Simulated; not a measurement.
# La2O2I2F, a composed functional: a self-consistent calculation at fixed positions

Program: an electronic-structure code (development build), plane waves with its own PAW datasets. The cell is a crystal's, with a point defect. It was generated, and needn't be a real material.

## Input

Lengths are in Å, energies in eV and positions fractional. Keys for the starting density, mixing and convergence are left out.

```yaml
crystal:
  lattice:
    - [4.325206, -0.015987, -0.120601]
    - [-0.015987, 4.293727, -0.040107]
    - [-0.26559, -0.088324, 9.278027]
  atoms:
    - { symbol: La, position: [0.033047, 0.502533, 0.124508] }
    - { symbol: La, position: [0.507593, 0.994611, 0.859114] }
    - { symbol: O, position: [0.029408, 0.002607, 0.020111] }
    - { symbol: O, position: [0.479397, 0.490419, 0.002913] }
    - { symbol: I, position: [0.021094, 0.492817, 0.660741] }
    - { symbol: I, position: [0.501644, 0.987682, 0.356333] }
    - { symbol: F, position: [0.820129, 0.000239, 0.548345] }
kpoints:
  mp_grid: { grid: [4, 4, 2], shift: [0.0, 0.5, 0.0] }
magnetization:
  spin_polarized: false
scf:
  occupations: { method: fermi_dirac, width: 0.1489 }
  lower_state_search: "off"
hamiltonian:
  pseudopotentials: { kind: paw }
  xc: { exchange: rpbe, correlation: lda }
total_charge: -1
basis:
  ecutwfc: 420
```

## Result

- Free energy: -29788.5889 eV per cell, -4255.5127 eV per atom (its zero depends on the PAW datasets)
- Energy extrapolated to zero smearing: -29788.5494 eV per cell
- Valence electrons: 76
- k-points at the start of the run: 16
- Spin: not polarised

Electrons near each atom are the smooth valence density's integral over a sphere (radii in Å: La 1.40, O 0.95, I 1.40, F 0.96). The spheres may overlap, only waves up to 11 Å⁻¹ are summed, and the values aren't ionic charges.

| Atom | Electrons |
|---|---|
| La 1 | 8.31 |
| La 2 | 8.18 |
| O 3 | 5.72 |
| O 4 | 5.72 |
| I 5 | 15.23 |
| I 6 | 15.26 |
| F 7 | 6.79 |

Long-wave Fourier components of the smooth valence density, as its integral over the cell times exp(-iG·r), in electrons:

| h k l | d, Å | Re | Im |
|---|---|---|---|
| 0 0 1 | 9.266 | -0.35 | 2.81 |
| 0 0 2 | 4.633 | 5.70 | -4.43 |
| 1 0 0 | 4.320 | 2.44 | 1.24 |
| 0 1 0 | 4.293 | 6.35 | 0.34 |
| 1 0 -1 | 4.003 | 0.35 | -18.9 |
| 0 1 -1 | 3.924 | -8.58 | 9.90 |
| 0 1 1 | 3.867 | -6.29 | -10.9 |
| 1 0 1 | 3.833 | -2.43 | 5.14 |
| 1 0 -2 | 3.253 | 0.43 | 35.1 |
| 0 1 -2 | 3.179 | 7.07 | -24.9 |
| 0 1 2 | 3.119 | 4.37 | 23.5 |
| 0 0 3 | 3.089 | 18.6 | -1.86 |
| 1 0 2 | 3.074 | 0.86 | -26.7 |
| 1 -1 0 | 3.058 | -17.0 | 8.42 |

This state isn't known to be the ground state.
